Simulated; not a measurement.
# Hg2I3, PBE: a self-consistent calculation at fixed positions

Program: an electronic-structure code (development build), plane waves with its own PAW datasets. The cell is a crystal's, with a point defect. It was generated, and needn't be a real material.

## Input

Lengths are in Å, energies in eV and positions fractional. Keys for the starting density, mixing and convergence are left out.

```yaml
crystal:
  lattice:
    - [4.399887, -0.016396, 0.008975]
    - [-0.016396, 4.338347, -0.006119]
    - [0.025462, -0.01736, 12.419807]
  atoms:
    - { symbol: Hg, position: [0.967638, 0.042879, 0.985191] }
    - { symbol: Hg, position: [0.502174, 0.492987, 0.476397] }
    - { symbol: I, position: [0.02339, 0.448295, 0.150417] }
    - { symbol: I, position: [0.529198, 0.004399, 0.389313] }
    - { symbol: I, position: [0.515607, 0.956779, 0.858405] }
kpoints:
  mp_grid: { grid: [4, 4, 2], shift: [0.5, 0.5, 0.0] }
magnetization:
  spin_polarized: false
scf:
  occupations: { method: fermi_dirac }
  lower_state_search: "off"
hamiltonian:
  pseudopotentials: { kind: paw }
  xc: pbe
basis:
  ecutwfc: 420
```

## Result

- Free energy: -50164.0907 eV per cell, -10032.8181 eV per atom (its zero depends on the PAW datasets)
- Energy extrapolated to zero smearing: -50164.0425 eV per cell
- Valence electrons: 91
- k-points at the start of the run: 16
- Spin: not polarised

Electrons near each atom are the smooth valence density's integral over a sphere (radii in Å: Hg 1.40, I 1.40). The spheres may overlap, only waves up to 11 Å⁻¹ are summed, and the values aren't ionic charges.

| Atom | Electrons |
|---|---|
| Hg 1 | 18.59 |
| Hg 2 | 18.85 |
| I 3 | 15.06 |
| I 4 | 15.35 |
| I 5 | 15.12 |

Long-wave Fourier components of the smooth valence density, as its integral over the cell times exp(-iG·r), in electrons:

| h k l | d, Å | Re | Im |
|---|---|---|---|
| 0 0 1 | 12.420 | 7.50 | -12.1 |
| 0 0 2 | 6.210 | 29.1 | 23.2 |
| 1 0 0 | 4.400 | -13.3 | 5.14 |
| 0 1 0 | 4.338 | 12.4 | -5.93 |
| 1 0 1 | 4.152 | 37.8 | -7.53 |
| 1 0 -1 | 4.142 | 40.2 | 9.15 |
| 0 0 3 | 4.140 | -16.2 | -11.4 |
| 0 1 -1 | 4.099 | 26.4 | -17.9 |
| 0 1 1 | 4.092 | 14.8 | 11.2 |
| 1 0 2 | 3.597 | -8.58 | -31.3 |
| 1 0 -2 | 3.583 | 2.21 | 38.5 |
| 0 1 -2 | 3.561 | 8.41 | -34.8 |
| 0 1 2 | 3.552 | -2.21 | 27.2 |
| 0 0 4 | 3.105 | -5.10 | 17.5 |

This state isn't known to be the ground state.
